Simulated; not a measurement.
# Mg4Sr4Sn4, PBE: a self-consistent calculation at fixed positions

Program: an electronic-structure code (development build), plane waves with its own PAW datasets. The cell is a crystal's, with a point defect. It was generated, and needn't be a real material.

## Input

Lengths are in Å, energies in eV and positions fractional. Keys for the starting density, mixing and convergence are left out.

```yaml
crystal:
  lattice:
    - [8.176605, -0.075153, -0.005098]
    - [-0.045202, 4.973266, 0.04278]
    - [-0.005453, 0.076083, 8.911776]
  atoms:
    - { symbol: Mg, position: [0.652224, 0.263858, 0.088068] }
    - { symbol: Mg, position: [0.85342, 0.748109, 0.571852] }
    - { symbol: Sr, position: [0.173288, 0.225493, 0.400195] }
    - { symbol: Mg, position: [0.36071, 0.681332, 0.900894] }
    - { symbol: Sn, position: [0.249247, 0.305493, 0.116567] }
    - { symbol: Sn, position: [0.221583, 0.763962, 0.603147] }
    - { symbol: Sn, position: [0.802554, 0.212844, 0.405753] }
    - { symbol: Sn, position: [0.696782, 0.740175, 0.89898] }
    - { symbol: Sr, position: [0.492028, 0.218151, 0.676897] }
    - { symbol: Sr, position: [0.995083, 0.741535, 0.184407] }
    - { symbol: Mg, position: [0.98318, 0.248374, 0.794501] }
    - { symbol: Sr, position: [0.522664, 0.774445, 0.284056] }
kpoints:
  mp_grid: { grid: [3, 4, 2], shift: [0.5, 0.0, 0.5] }
magnetization:
  spin_polarized: false
scf:
  occupations: { method: fermi_dirac }
  lower_state_search: "off"
hamiltonian:
  pseudopotentials: { kind: paw }
  xc: pbe
basis:
  ecutwfc: 420
```

## Result

- Free energy: -45971.4461 eV per cell, -3830.9538 eV per atom (its zero depends on the PAW datasets)
- Energy extrapolated to zero smearing: -45971.3957 eV per cell
- Valence electrons: 136
- k-points at the start of the run: 12
- Spin: not polarised

Electrons near each atom are the smooth valence density's integral over a sphere (radii in Å: Mg 1.40, Sr 1.40, Sn 1.40). The spheres may overlap, only waves up to 11 Å⁻¹ are summed, and the values aren't ionic charges.

| Atom | Electrons |
|---|---|
| Mg 1 | 8.85 |
| Mg 2 | 8.85 |
| Sr 3 | 8.32 |
| Mg 4 | 8.93 |
| Sn 5 | 12.44 |
| Sn 6 | 12.36 |
| Sn 7 | 12.37 |
| Sn 8 | 12.30 |
| Sr 9 | 8.04 |
| Sr 10 | 8.06 |
| Mg 11 | 8.60 |
| Sr 12 | 8.04 |

Long-wave Fourier components of the smooth valence density, as the integral over the cell of the density times exp(-iG·r), in electrons:

| h k l | d, Å | Re | Im |
|---|---|---|---|
| 0 0 1 | 8.911 | -0.72 | -0.80 |
| 1 0 0 | 8.176 | 1.32 | 0.92 |
| 1 0 -1 | 6.027 | -14.4 | 2.29 |
| 1 0 1 | 6.021 | -14.1 | -1.46 |
| 0 1 0 | 4.972 | -2.02 | 0.22 |
| 0 0 2 | 4.455 | 3.27 | -3.58 |
| 0 1 1 | 4.374 | -26.6 | -0.32 |
| 0 1 -1 | 4.311 | 4.35 | 0.48 |
| 1 -1 0 | 4.283 | 1.86 | 10.3 |
| 1 1 0 | 4.214 | 1.40 | 0.84 |
| 2 0 0 | 4.088 | -19.8 | 0.01 |
| 1 0 -2 | 3.914 | 16.1 | 6.14 |
| 1 0 2 | 3.910 | -17.4 | 2.79 |
| 1 -1 -1 | 3.884 | 11.6 | 10.2 |

This state isn't known to be the ground state.
